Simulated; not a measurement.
# Na4HgP2, a composed functional: a self-consistent calculation at fixed positions

Program: an electronic-structure code (development build), plane waves with its own PAW datasets. The cell is a known structure type with other elements put in, at an estimated volume, with no exact symmetry. It was generated, and needn't be a real material.

## Input

Lengths are in Å, energies in eV and positions fractional. Keys for the starting density, mixing and convergence are left out.

```yaml
crystal:
  lattice:
    - [5.04538744, 0.02811536, -0.05877718]
    - [-2.49834484, 4.40885403, -0.01477308]
    - [-0.11578613, -3.03497478, 8.67992797]
  atoms:
    - { symbol: Na, position: [0.219309, 0.420838, 0.595704] }
    - { symbol: Na, position: [0.717825, 0.52286, 0.384739] }
    - { symbol: Hg, position: [0.962094, 0.024832, 0.028604] }
    - { symbol: P, position: [0.076659, 0.190783, 0.301497] }
    - { symbol: P, position: [0.952492, 0.802176, 0.710202] }
    - { symbol: Na, position: [0.430182, 0.761555, 0.239612] }
    - { symbol: Na, position: [0.612308, 0.178157, 0.789553] }
kpoints:
  mp_grid: { grid: [4, 4, 2], shift: [0.5, 0.0, 0.0] }
magnetization:
  spin_polarized: false
scf:
  occupations: { method: cold, width: 0.0716 }
  lower_state_search: "off"
hamiltonian:
  pseudopotentials: { kind: paw }
  xc: { exchange: rpbe, correlation: pbe }
basis:
  ecutwfc: 420
```

## Result

- Free energy: -21304.0699 eV per cell, -3043.4386 eV per atom (its zero depends on the PAW datasets)
- Energy extrapolated to zero smearing: -21304.0699 eV per cell
- Valence electrons: 66
- k-points at the start of the run: 16
- Spin: not polarised

Electrons near each atom are the smooth valence density's integral over a sphere (radii in Å: Na 1.40, Hg 1.40, P 1.39). The spheres may overlap, only waves up to 11 Å⁻¹ are summed, and the values aren't ionic charges.

| Atom | Electrons |
|---|---|
| Na 1 | 8.33 |
| Na 2 | 8.30 |
| Hg 3 | 18.61 |
| P 4 | 4.54 |
| P 5 | 4.25 |
| Na 6 | 8.29 |
| Na 7 | 8.24 |

Long-wave Fourier components of the smooth valence density, as its integral over the cell times exp(-iG·r), in electrons:

| h k l | d, Å | Re | Im |
|---|---|---|---|
| 0 0 1 | 8.648 | 5.07 | -4.22 |
| 0 1 -1 | 4.373 | 16.2 | -2.15 |
| 0 0 2 | 4.324 | -1.45 | -2.01 |
| 1 0 0 | 4.319 | 8.72 | 4.81 |
| 1 -1 0 | 4.308 | 13.1 | 9.17 |
| 1 0 -1 | 4.207 | 11.8 | 4.78 |
| 0 1 0 | 4.160 | 7.26 | -4.14 |
| 1 -1 1 | 4.122 | 13.2 | -1.50 |
| 0 1 -2 | 3.688 | 3.76 | -0.21 |
| 1 -1 -1 | 3.636 | 1.23 | 10.5 |
| 1 0 1 | 3.593 | 10.3 | 5.52 |
| 1 0 -2 | 3.407 | 33.7 | 9.51 |
| 0 1 1 | 3.333 | 34.7 | 0.03 |
| 1 -1 2 | 3.322 | 33.9 | -2.88 |

This state isn't known to be the ground state.
